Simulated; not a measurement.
# Rb2Pb2P12, a composed functional: a self-consistent calculation at fixed positions

Program: an electronic-structure code (development build), plane waves with its own PAW datasets. The cell is a known structure type with other elements put in, at an estimated volume. It was generated, and needn't be a real material.

## Input

Lengths are in Å, energies in eV and positions fractional. Keys for the starting density, mixing and convergence are left out.

```yaml
crystal:
  lattice:
    - [4.507043, 6.733993, 0.0]
    - [4.507043, -6.733993, 0.0]
    - [0.0, 0.0, -6.564089]
  atoms:
    - { symbol: Rb, position: [0.25, 0.75, 0.5468] }
    - { symbol: Rb, position: [0.75, 0.25, 0.4532] }
    - { symbol: Pb, position: [0.5, 0.0, 0.0] }
    - { symbol: Pb, position: [0.0, 0.5, 0.0] }
    - { symbol: P, position: [0.4294, 0.5706, 0.8541] }
    - { symbol: P, position: [0.0706, 0.9294, 0.8541] }
    - { symbol: P, position: [0.5706, 0.4294, 0.1459] }
    - { symbol: P, position: [0.9294, 0.0706, 0.1459] }
    - { symbol: P, position: [0.6855, 0.9263, 0.7524] }
    - { symbol: P, position: [0.8145, 0.5737, 0.7524] }
    - { symbol: P, position: [0.9263, 0.6855, 0.2476] }
    - { symbol: P, position: [0.5737, 0.8145, 0.2476] }
    - { symbol: P, position: [0.3145, 0.0737, 0.2476] }
    - { symbol: P, position: [0.1855, 0.4263, 0.2476] }
    - { symbol: P, position: [0.0737, 0.3145, 0.7524] }
    - { symbol: P, position: [0.4263, 0.1855, 0.7524] }
kpoints:
  mp_grid: { grid: [3, 3, 3], shift: [0.0, 0.0, 0.0] }
magnetization:
  spin_polarized: false
scf:
  occupations: { method: gaussian, width: 0.0112 }
  lower_state_search: "off"
hamiltonian:
  pseudopotentials: { kind: paw }
  xc: { exchange: r2scan, correlation: pbe }
basis:
  ecutwfc: 500
```

## Result

- Free energy: -39482.9924 eV per cell, -2467.6870 eV per atom (its zero depends on the PAW datasets)
- Energy extrapolated to zero smearing: -39482.9908 eV per cell
- Valence electrons: 106
- k-points at the start of the run: 8
- Spin: not polarised

Electrons near each atom are the smooth valence density's integral over a sphere (radii in Å: Rb 1.40, Pb 1.40, P 1.39). The spheres may overlap, only waves up to 11 Å⁻¹ are summed, and the values aren't ionic charges.

| Atom | Electrons |
|---|---|
| Rb 1 | 7.56 |
| Rb 2 | 7.56 |
| Pb 3 | 12.36 |
| Pb 4 | 12.36 |
| P 5 | 3.91 |
| P 6 | 3.91 |
| P 7 | 3.91 |
| P 8 | 3.91 |
| P 9 | 4.17 |
| P 10 | 4.17 |
| P 11 | 4.17 |
| P 12 | 4.17 |
| P 13 | 4.17 |
| P 14 | 4.17 |
| P 15 | 4.17 |
| P 16 | 4.17 |

Long-wave Fourier components of the smooth valence density, as its integral over the cell times exp(-iG·r), in electrons:

| h k l | d, Å | Re | Im |
|---|---|---|---|
| 1 -1 0 | 6.734 | -26.8 | 0.00 |
| 0 0 1 | 6.564 | 19.8 | 0.00 |
| 0 1 1 | 4.937 | -1.77 | 0.00 |
| 0 1 -1 | 4.937 | 1.77 | 0.00 |
| 1 0 1 | 4.937 | 1.77 | 0.00 |
| 1 0 -1 | 4.937 | -1.77 | 0.00 |
| 1 -1 1 | 4.700 | -3.80 | 0.00 |
| 1 -1 -1 | 4.700 | -3.80 | 0.00 |
| 1 1 0 | 4.507 | -15.2 | 0.00 |
| 0 2 0 | 3.745 | 13.1 | 0.00 |
| 2 0 0 | 3.745 | 13.1 | 0.00 |
| 1 1 1 | 3.716 | -22.3 | 0.00 |
| 1 1 -1 | 3.716 | -22.3 | 0.00 |
| 1 -2 1 | 3.427 | -0.81 | 0.00 |

This state isn't known to be the ground state.
